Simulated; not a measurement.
# PLiS4Zn, r2SCAN: a self-consistent calculation at fixed positions

Program: an electronic-structure code (development build), plane waves with its own PAW datasets. The cell is a slab in vacuum. It was generated, and needn't be a real material.

## Input

Lengths are in Å, energies in eV and positions fractional. Keys for the starting density, mixing and convergence are left out.

```yaml
crystal:
  lattice:
    - [6.015776, 0.0, 0.0]
    - [-0.099454, -8.197196, 0.0]
    - [0.0, 0.0, 11.372397]
  atoms:
    - { symbol: P, position: [0.645387, 0.076532, 0.087231] }
    - { symbol: Li, position: [0.137094, 0.325542, 0.083839] }
    - { symbol: S, position: [0.005604, 0.571377, 0.169721] }
    - { symbol: S, position: [0.531696, 0.883019, 0.145133] }
    - { symbol: S, position: [0.970325, 0.085387, 0.145036] }
    - { symbol: S, position: [0.496011, 0.295878, 0.152079] }
    - { symbol: Zn, position: [0.136528, 0.839176, 0.087288] }
kpoints:
  mp_grid: { grid: [3, 3, 1], shift: [0.5, 0.0, 0.0] }
magnetization:
  spin_polarized: false
scf:
  occupations: { method: cold, width: 0.1256 }
  lower_state_search: "off"
hamiltonian:
  pseudopotentials: { kind: paw }
  xc: r2scan
basis:
  ecutwfc: 500
```

## Result

- Free energy: -7913.2160 eV per cell, -1130.4594 eV per atom (its zero depends on the PAW datasets)
- Energy extrapolated to zero smearing: -7913.2117 eV per cell
- Valence electrons: 44
- k-points at the start of the run: 5
- Spin: not polarised

Electrons near each atom are the smooth valence density's integral over a sphere (radii in Å: P 1.39, Li 1.40, S 1.32, Zn 1.40). The spheres may overlap, only waves up to 11 Å⁻¹ are summed, and the values aren't ionic charges.

| Atom | Electrons |
|---|---|
| P 1 | 5.35 |
| Li 2 | 2.89 |
| S 3 | 5.04 |
| S 4 | 5.61 |
| S 5 | 5.45 |
| S 6 | 5.23 |
| Zn 7 | 11.02 |

Long-wave Fourier components of the smooth valence density, as its integral over the cell times exp(-iG·r), in electrons:

| h k l | d, Å | Re | Im |
|---|---|---|---|
| 0 0 1 | 11.372 | 29.1 | -28.7 |
| 0 1 0 | 8.197 | 10.5 | 3.22 |
| 0 1 1 | 6.650 | 10.0 | -2.25 |
| 0 1 -1 | 6.650 | 7.37 | 8.45 |
| 1 0 0 | 6.015 | 6.38 | -5.29 |
| 0 0 2 | 5.686 | 1.09 | -32.7 |
| 1 0 1 | 5.317 | 2.43 | -8.55 |
| 1 0 -1 | 5.317 | 7.29 | -1.25 |
| 1 -1 0 | 4.878 | -7.04 | -5.91 |
| 1 1 0 | 4.822 | 4.68 | 6.78 |
| 0 1 2 | 4.672 | 6.77 | -6.05 |
| 0 1 -2 | 4.672 | 1.05 | 10.9 |
| 1 -1 1 | 4.483 | -8.00 | -0.34 |
| 1 -1 -1 | 4.483 | -1.50 | -8.97 |

This state isn't known to be the ground state.
